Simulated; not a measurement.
# Cu4Sn5Ce2, r2SCAN: a self-consistent calculation at fixed positions

Program: an electronic-structure code (development build), plane waves with its own PAW datasets. The cell is a known structure type with other elements put in, then strained and with its atoms displaced. It was generated, and needn't be a real material.

## Input

Lengths are in Å, energies in eV and positions fractional. Keys for the starting density, mixing and convergence are left out.

```yaml
crystal:
  lattice:
    - [0.056331, 4.544154, -0.009333]
    - [4.300558, 0.056331, -0.019695]
    - [2.234166, 2.326649, -12.218424]
  atoms:
    - { symbol: Cu, position: [0.506234, 0.433311, 0.1176] }
    - { symbol: Sn, position: [0.144842, 0.141028, 0.729289] }
    - { symbol: Cu, position: [0.486659, 0.542209, 0.908889] }
    - { symbol: Ce, position: [0.682101, 0.73773, 0.633763] }
    - { symbol: Ce, position: [0.014485, 0.012819, 0.015987] }
    - { symbol: Sn, position: [0.283032, 0.815194, 0.401412] }
    - { symbol: Sn, position: [0.748081, 0.205424, 0.44765] }
    - { symbol: Sn, position: [0.370147, 0.874071, 0.220813] }
    - { symbol: Sn, position: [0.969554, 0.416081, 0.193423] }
    - { symbol: Cu, position: [0.173381, 0.564885, 0.79708] }
    - { symbol: Cu, position: [0.659825, 0.053948, 0.812915] }
kpoints:
  mp_grid: { grid: [4, 4, 2], shift: [0.0, 0.0, 0.0] }
magnetization:
  spin_polarized: false
scf:
  occupations: { method: fermi_dirac, width: 0.074 }
  lower_state_search: standard
hamiltonian:
  pseudopotentials: { kind: paw }
  xc: r2scan
basis:
  ecutwfc: 500
```

## Result

- Free energy: -69893.9195 eV per cell, -6353.9927 eV per atom (its zero depends on the PAW datasets)
- Energy extrapolated to zero smearing: -69893.7852 eV per cell
- Valence electrons: 170
- k-points at the start of the run: 20
- Spin: not polarised

Electrons near each atom are the smooth valence density's integral over a sphere (radii in Å: Cu 1.40, Sn 1.40, Ce 1.40). The spheres may overlap, only waves up to 11 Å⁻¹ are summed, and the values aren't ionic charges.

| Atom | Electrons |
|---|---|
| Cu 1 | 18.90 |
| Sn 2 | 12.80 |
| Cu 3 | 18.64 |
| Ce 4 | 9.37 |
| Ce 5 | 9.28 |
| Sn 6 | 12.60 |
| Sn 7 | 12.34 |
| Sn 8 | 12.85 |
| Sn 9 | 12.51 |
| Cu 10 | 19.13 |
| Cu 11 | 18.82 |

Long-wave Fourier components of the smooth valence density, as its integral over the cell times exp(-iG·r), in electrons:

| h k l | d, Å | Re | Im |
|---|---|---|---|
| 0 0 1 | 12.204 | 27.5 | 15.2 |
| 0 0 2 | 6.102 | -28.6 | 13.3 |
| 1 0 1 | 4.470 | -17.4 | -2.53 |
| 1 0 0 | 4.463 | -22.9 | -9.27 |
| 0 1 1 | 4.241 | -25.0 | 0.19 |
| 0 1 0 | 4.228 | -12.1 | -1.23 |
| 0 0 3 | 4.068 | -40.9 | -25.5 |
| 1 0 2 | 3.973 | -3.53 | 11.5 |
| 1 0 -1 | 3.960 | -13.0 | -8.78 |
| 0 1 2 | 3.816 | -11.9 | 7.38 |
| 0 1 -1 | 3.787 | -23.2 | -8.56 |
| 1 0 3 | 3.332 | 6.21 | -17.6 |
| 1 0 -2 | 3.319 | -13.9 | 22.5 |
| 0 1 3 | 3.241 | -1.09 | 1.22 |

This state isn't known to be the ground state.
